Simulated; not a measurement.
# Ta2O7K2Sr, r2SCAN: a self-consistent calculation at fixed positions

Program: an electronic-structure code (development build), plane waves with its own PAW datasets. The cell is strained, with displaced atoms. It was generated, and needn't be a real material.

## Input

Lengths are in Å, energies in eV and positions fractional. Keys for the starting density, mixing and convergence are left out.

```yaml
crystal:
  lattice:
    - [0.041501, 3.98497, -0.054641]
    - [3.958459, 0.041501, 0.013879]
    - [1.96205, 2.162559, -10.873537]
  atoms:
    - { symbol: Ta, position: [0.387632, 0.420348, 0.189864] }
    - { symbol: Ta, position: [0.593506, 0.60612, 0.801842] }
    - { symbol: O, position: [0.681119, 0.686326, 0.638047] }
    - { symbol: O, position: [0.304314, 0.32024, 0.358499] }
    - { symbol: O, position: [0.517226, 0.494612, 0.99852] }
    - { symbol: O, position: [0.09693, 0.607404, 0.826191] }
    - { symbol: O, position: [0.589682, 0.08255, 0.822764] }
    - { symbol: O, position: [0.927558, 0.387272, 0.172303] }
    - { symbol: O, position: [0.422931, 0.934968, 0.17456] }
    - { symbol: K, position: [0.212722, 0.205694, 0.611533] }
    - { symbol: K, position: [0.803728, 0.783704, 0.383571] }
    - { symbol: Sr, position: [0.997163, 0.008735, 0.996894] }
kpoints:
  mp_grid: { grid: [5, 5, 2], shift: [0.0, 0.0, 0.0] }
magnetization:
  spin_polarized: false
scf:
  occupations: { method: fermi_dirac }
  lower_state_search: "off"
hamiltonian:
  pseudopotentials: { kind: paw }
  xc: r2scan
basis:
  ecutwfc: 500
```

## Result

- Free energy: -30526.2252 eV per cell, -2543.8521 eV per atom (its zero depends on the PAW datasets)
- Energy extrapolated to zero smearing: -30526.2252 eV per cell
- Valence electrons: 96
- k-points at the start of the run: 26
- Spin: not polarised

Electrons near each atom are the smooth valence density's integral over a sphere (radii in Å: Ta 1.40, O 0.95, K 1.40, Sr 1.40). The spheres may overlap, only waves up to 11 Å⁻¹ are summed, and the values aren't ionic charges.

| Atom | Electrons |
|---|---|
| Ta 1 | 12.10 |
| Ta 2 | 12.16 |
| O 3 | 5.82 |
| O 4 | 5.78 |
| O 5 | 5.79 |
| O 6 | 5.83 |
| O 7 | 5.84 |
| O 8 | 5.84 |
| O 9 | 5.84 |
| K 10 | 7.87 |
| K 11 | 7.87 |
| Sr 12 | 8.04 |

Long-wave Fourier components of the smooth valence density, as the integral over the cell of the density times exp(-iG·r), in electrons:

| h k l | d, Å | Re | Im |
|---|---|---|---|
| 0 0 1 | 10.850 | 14.0 | 0.21 |
| 0 0 2 | 5.425 | -15.3 | -0.51 |
| 1 0 1 | 3.937 | -12.6 | -1.28 |
| 1 0 0 | 3.899 | -12.7 | -0.83 |
| 0 1 0 | 3.899 | -12.8 | 0.16 |
| 0 1 1 | 3.888 | -12.6 | 0.05 |
| 0 0 3 | 3.617 | -7.08 | -0.41 |
| 1 0 2 | 3.530 | 3.56 | 2.05 |
| 0 1 -1 | 3.483 | 6.19 | -1.34 |
| 0 1 2 | 3.461 | 1.13 | -1.10 |
| 1 0 -1 | 3.449 | 4.79 | 1.71 |
| 1 0 3 | 2.976 | 15.2 | 2.28 |
| 0 1 -2 | 2.935 | 15.3 | -1.20 |
| 0 1 3 | 2.914 | 13.4 | 0.81 |

This state isn't known to be the ground state.
